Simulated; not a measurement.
# Cu4Se8, PBE: a self-consistent calculation at fixed positions

Program: an electronic-structure code (development build), plane waves with its own PAW datasets. The cell is a known structure type with other elements put in, then strained and with its atoms displaced. It was generated, and needn't be a real material.

## Input

Lengths are in Å, energies in eV and positions fractional. Keys for the starting density, mixing and convergence are left out.

```yaml
crystal:
  lattice:
    - [5.971188, -0.026523, 0.013224]
    - [-0.026523, 5.892089, -0.015156]
    - [0.013224, -0.015156, 6.059603]
  atoms:
    - { symbol: Cu, position: [0.996042, 9.9e-05, 0.002723] }
    - { symbol: Cu, position: [0.487292, 0.002569, 0.491802] }
    - { symbol: Cu, position: [0.499229, 0.501689, 0.999759] }
    - { symbol: Cu, position: [0.992704, 0.501971, 0.503194] }
    - { symbol: Se, position: [0.368754, 0.381278, 0.387474] }
    - { symbol: Se, position: [0.10903, 0.612633, 0.910433] }
    - { symbol: Se, position: [0.891845, 0.10649, 0.607285] }
    - { symbol: Se, position: [0.624534, 0.886787, 0.107402] }
    - { symbol: Se, position: [0.615831, 0.616512, 0.62533] }
    - { symbol: Se, position: [0.896684, 0.391421, 0.115113] }
    - { symbol: Se, position: [0.115059, 0.886117, 0.378292] }
    - { symbol: Se, position: [0.375907, 0.113534, 0.876653] }
kpoints:
  mp_grid: { grid: [3, 3, 3], shift: [0.5, 0.5, 0.5] }
magnetization:
  spin_polarized: false
scf:
  occupations: { method: fermi_dirac }
  lower_state_search: "off"
hamiltonian:
  pseudopotentials: { kind: paw }
  xc: pbe
basis:
  ecutwfc: 420
```

## Result

- Free energy: -70253.5294 eV per cell, -5854.4608 eV per atom (its zero depends on the PAW datasets)
- Energy extrapolated to zero smearing: -70253.4506 eV per cell
- Valence electrons: 204
- k-points at the start of the run: 14
- Spin: not polarised

Electrons near each atom are the smooth valence density's integral over a sphere (radii in Å: Cu 1.40, Se 1.40). The spheres may overlap, only waves up to 11 Å⁻¹ are summed, and the values aren't ionic charges.

| Atom | Electrons |
|---|---|
| Cu 1 | 18.86 |
| Cu 2 | 18.76 |
| Cu 3 | 18.76 |
| Cu 4 | 18.78 |
| Se 5 | 15.07 |
| Se 6 | 15.25 |
| Se 7 | 15.12 |
| Se 8 | 15.08 |
| Se 9 | 15.05 |
| Se 10 | 15.26 |
| Se 11 | 15.15 |
| Se 12 | 15.06 |

Long-wave Fourier components of the smooth valence density, as its integral over the cell times exp(-iG·r), in electrons:

| h k l | d, Å | Re | Im |
|---|---|---|---|
| 0 0 1 | 6.059 | 1.75 | -1.71 |
| 1 0 0 | 5.971 | 3.60 | -2.07 |
| 0 1 0 | 5.892 | 0.54 | 0.72 |
| 1 0 1 | 4.262 | -0.71 | -1.46 |
| 1 0 -1 | 4.244 | 2.76 | 4.29 |
| 0 1 -1 | 4.235 | -2.47 | 2.91 |
| 0 1 1 | 4.214 | -1.78 | 2.05 |
| 1 -1 0 | 4.213 | 2.63 | -0.85 |
| 1 1 0 | 4.175 | -3.81 | -0.94 |
| 1 -1 1 | 3.470 | 22.3 | 5.50 |
| 1 -1 -1 | 3.448 | 19.9 | -0.38 |
| 1 1 -1 | 3.439 | 18.6 | 2.16 |
| 1 1 1 | 3.437 | 24.7 | 2.59 |
| 0 0 2 | 3.030 | 71.6 | -0.13 |

This state isn't known to be the ground state.
